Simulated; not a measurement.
# F8Li4Cs4, PBE: a self-consistent calculation at fixed positions

Program: an electronic-structure code (development build), plane waves with its own PAW datasets. The cell is strained, with displaced atoms. It was generated, and needn't be a real material.

## Input

Lengths are in Å, energies in eV and positions fractional. Keys for the starting density, mixing and convergence are left out.

```yaml
crystal:
  lattice:
    - [6.102407, -0.139335, 0.01948]
    - [3.186134, -5.892316, -0.024914]
    - [0.090907, -0.051383, -8.387184]
  atoms:
    - { symbol: F, position: [0.637663, 0.677445, 0.737638] }
    - { symbol: F, position: [0.327577, 0.324714, 0.252329] }
    - { symbol: Li, position: [0.471793, 0.578617, 0.628799] }
    - { symbol: Li, position: [0.958522, 0.588287, 0.854929] }
    - { symbol: Li, position: [0.546299, 0.434208, 0.368778] }
    - { symbol: Li, position: [0.045358, 0.427227, 0.145082] }
    - { symbol: Cs, position: [0.65252, 0.183124, 0.917615] }
    - { symbol: Cs, position: [0.162697, 0.166696, 0.57814] }
    - { symbol: Cs, position: [0.336769, 0.811772, 0.070711] }
    - { symbol: Cs, position: [0.816385, 0.819969, 0.432554] }
    - { symbol: F, position: [0.170041, 0.670813, 0.763936] }
    - { symbol: F, position: [0.859729, 0.306248, 0.251505] }
    - { symbol: F, position: [0.615684, 0.281387, 0.568009] }
    - { symbol: F, position: [0.115107, 0.286731, 0.911963] }
    - { symbol: F, position: [0.382377, 0.696709, 0.416678] }
    - { symbol: F, position: [0.864722, 0.736679, 0.072576] }
kpoints:
  mp_grid: { grid: [4, 3, 2], shift: [0.5, 0.5, 0.0] }
magnetization:
  spin_polarized: false
scf:
  occupations: { method: methfessel_paxton, width: 0.0125 }
  lower_state_search: "off"
hamiltonian:
  pseudopotentials: { kind: paw }
  xc: pbe
basis:
  ecutwfc: 420
```

## Result

- Free energy: -29990.6895 eV per cell, -1874.4181 eV per atom (its zero depends on the PAW datasets)
- Energy extrapolated to zero smearing: -29990.6895 eV per cell
- Valence electrons: 104
- k-points at the start of the run: 12
- Spin: not polarised

Electrons near each atom are the smooth valence density's integral over a sphere (radii in Å: F 0.96, Li 1.40, Cs 1.40). The spheres may overlap, only waves up to 11 Å⁻¹ are summed, and the values aren't ionic charges.

| Atom | Electrons |
|---|---|
| F 1 | 6.71 |
| F 2 | 6.70 |
| Li 3 | 4.41 |
| Li 4 | 3.96 |
| Li 5 | 4.81 |
| Li 6 | 3.98 |
| Cs 7 | 6.70 |
| Cs 8 | 6.70 |
| Cs 9 | 6.70 |
| Cs 10 | 6.69 |
| F 11 | 6.70 |
| F 12 | 6.69 |
| F 13 | 6.72 |
| F 14 | 6.70 |
| F 15 | 6.75 |
| F 16 | 6.70 |

Long-wave Fourier components of the smooth valence density, as its integral over the cell times exp(-iG·r), in electrons:

| h k l | d, Å | Re | Im |
|---|---|---|---|
| 0 0 1 | 8.387 | -0.81 | 0.84 |
| 0 1 0 | 5.818 | -14.9 | 0.21 |
| 1 1 0 | 5.506 | 0.72 | -0.45 |
| 1 0 0 | 5.302 | -1.57 | -0.67 |
| 0 1 1 | 4.807 | -4.85 | 0.97 |
| 0 1 -1 | 4.754 | 6.73 | 1.06 |
| 1 1 1 | 4.628 | -12.8 | 1.74 |
| 1 1 -1 | 4.577 | -13.6 | 0.94 |
| 1 0 1 | 4.483 | 13.5 | -2.24 |
| 1 0 -1 | 4.480 | 13.0 | -0.17 |
| 0 0 2 | 4.194 | -0.97 | 1.82 |
| 0 1 2 | 3.421 | 13.5 | -0.62 |
| 0 1 -2 | 3.383 | 11.3 | 3.33 |
| 1 1 2 | 3.356 | -1.59 | 3.01 |

This state isn't known to be the ground state.
